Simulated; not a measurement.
# Pr3GaNi, r2SCAN +U: a self-consistent calculation at fixed positions

Program: an electronic-structure code (development build), plane waves with its own PAW datasets. The cell is a known structure type with other elements put in, at an estimated volume. It was generated, and needn't be a real material.

## Input

Lengths are in Å, energies in eV and positions fractional. Keys for the starting density, mixing and convergence are left out.

```yaml
crystal:
  lattice:
    - [4.94587, 0.0, 0.0]
    - [0.0, 4.94587, 0.0]
    - [0.0, 0.0, 4.94587]
  atoms:
    - { symbol: Pr, position: [0.5, 0.5, 0.0] }
    - { symbol: Pr, position: [0.0, 0.5, 0.5] }
    - { symbol: Pr, position: [0.5, 0.0, 0.5] }
    - { symbol: Ga, position: [0.0, 0.0, 0.0] }
    - { symbol: Ni, position: [0.5, 0.5, 0.5] }
kpoints:
  mp_grid: { grid: [4, 4, 4], shift: [0.5, 0.5, 0.5] }
magnetization:
  spin_polarized: false
scf:
  occupations: { method: fermi_dirac }
hamiltonian:
  pseudopotentials: { kind: paw }
  xc: r2scan
  hubbard:
    projectors: all-electron-ortho-atomic
    sites: [{ species: Ga, l: d, u_eff: 8.66 }]
basis:
  ecutwfc: 500
```

## Result

- Free energy: -30478.3003 eV per cell, -6095.6601 eV per atom (its zero depends on the PAW datasets)
- Energy extrapolated to zero smearing: -30477.9253 eV per cell
- Valence electrons: 70
- k-points at the start of the run: 4
- Spin: not polarised

Electrons near each atom are the smooth valence density's integral over a sphere (radii in Å: Pr 1.40, Ga 1.40, Ni 1.38). The spheres may overlap, only waves up to 11 Å⁻¹ are summed, and the values aren't ionic charges.

| Atom | Electrons |
|---|---|
| Pr 1 | 10.62 |
| Pr 2 | 10.62 |
| Pr 3 | 10.62 |
| Ga 4 | 11.92 |
| Ni 5 | 18.73 |

Eigenvalues of the Hubbard occupation matrices (for one spin):

- Ga 4 3d: 1.00 1.00 1.00 1.00 1.00

Long-wave Fourier components of the smooth valence density, as its integral over the cell times exp(-iG·r), in electrons:

| h k l | d, Å | Re | Im |
|---|---|---|---|
| 0 0 1 | 4.946 | -14.1 | 0.00 |
| 0 1 0 | 4.946 | -14.1 | 0.00 |
| 1 0 0 | 4.946 | -14.1 | 0.00 |
| 0 1 1 | 3.497 | 17.8 | 0.00 |
| 0 1 -1 | 3.497 | 17.8 | 0.00 |
| 1 0 1 | 3.497 | 17.8 | 0.00 |
| 1 0 -1 | 3.497 | 17.8 | 0.00 |
| 1 1 0 | 3.497 | 17.8 | 0.00 |
| 1 -1 0 | 3.497 | 17.8 | 0.00 |
| 1 1 1 | 2.856 | 10.9 | 0.00 |
| 1 1 -1 | 2.856 | 10.9 | 0.00 |
| 1 -1 1 | 2.856 | 10.9 | 0.00 |
| 1 -1 -1 | 2.856 | 10.9 | 0.00 |
| 0 0 2 | 2.473 | 32.4 | 0.00 |

This state isn't known to be the ground state.
